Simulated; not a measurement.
# SbSiTe3, a composed functional: a self-consistent calculation at fixed positions

Program: an electronic-structure code (development build), plane waves with its own PAW datasets. The cell is a known structure type with other elements put in, then strained and with its atoms displaced. It was generated, and needn't be a real material.

## Input

Lengths are in Å, energies in eV and positions fractional. Keys for the starting density, mixing and convergence are left out.

```yaml
crystal:
  lattice:
    - [3.481793, 6.082181, -0.062088]
    - [-3.32288, 5.990432, -0.027722]
    - [-0.034654, -0.052286, 7.090769]
  atoms:
    - { symbol: Sb, position: [0.365435, 0.349333, 0.493175] }
    - { symbol: Si, position: [0.008447, 0.989615, 0.365013] }
    - { symbol: Te, position: [0.015613, 0.655915, 0.268427] }
    - { symbol: Te, position: [0.323148, 0.016381, 0.235022] }
    - { symbol: Te, position: [0.644598, 0.338298, 0.224409] }
kpoints:
  mp_grid: { grid: [2, 2, 2], shift: [0, 0, 0] }
magnetization:
  spin_polarized: false
scf:
  occupations: { method: gaussian, width: 0.0334 }
hamiltonian:
  pseudopotentials: { kind: paw }
  xc: { exchange: pbe, correlation: pbe, exx: { coeff: 0.272 } }
basis:
  ecutwfc: 420
```

## Result

The hybrid ran on the mesh above. Its free energy and density were then corrected to a 3×3×3 mesh, by adding the change that a PBE run showed between the two meshes.

- Free energy: -28074.5357 eV per cell, -5614.9071 eV per atom (its zero depends on the PAW datasets)
- Valence electrons: 67
- k-points at the start of the run: 8
- Spin: not polarised

Electrons near each atom are the smooth valence density's integral over a sphere (radii in Å: Sb 1.40, Si 1.40, Te 1.40). The spheres may overlap, only waves up to 11 Å⁻¹ are summed, and the values aren't ionic charges.

| Atom | Electrons |
|---|---|
| Sb 1 | 12.97 |
| Si 2 | 3.32 |
| Te 3 | 14.19 |
| Te 4 | 14.05 |
| Te 5 | 14.09 |

Long-wave Fourier components of the smooth valence density, as its integral over the cell times exp(-iG·r), in electrons:

| h k l | d, Å | Re | Im |
|---|---|---|---|
| 0 0 1 | 7.090 | -13.4 | -45.5 |
| 1 1 0 | 6.034 | -0.14 | 14.3 |
| 1 0 0 | 5.995 | -6.45 | -12.5 |
| 0 1 0 | 5.860 | -5.80 | -11.7 |
| 1 1 -1 | 4.629 | 0.86 | -11.9 |
| 1 0 -1 | 4.614 | 6.05 | 9.83 |
| 1 1 1 | 4.562 | 5.22 | -14.4 |
| 1 0 1 | 4.542 | -0.06 | 8.63 |
| 0 1 1 | 4.519 | 4.37 | 5.77 |
| 0 1 -1 | 4.514 | 7.82 | 6.36 |
| 0 0 2 | 3.545 | -21.3 | -0.40 |
| 2 1 0 | 3.504 | -6.73 | 21.6 |
| 1 2 0 | 3.423 | -5.33 | -30.5 |
| 1 -1 0 | 3.401 | -2.67 | -28.7 |

This state isn't known to be the ground state.
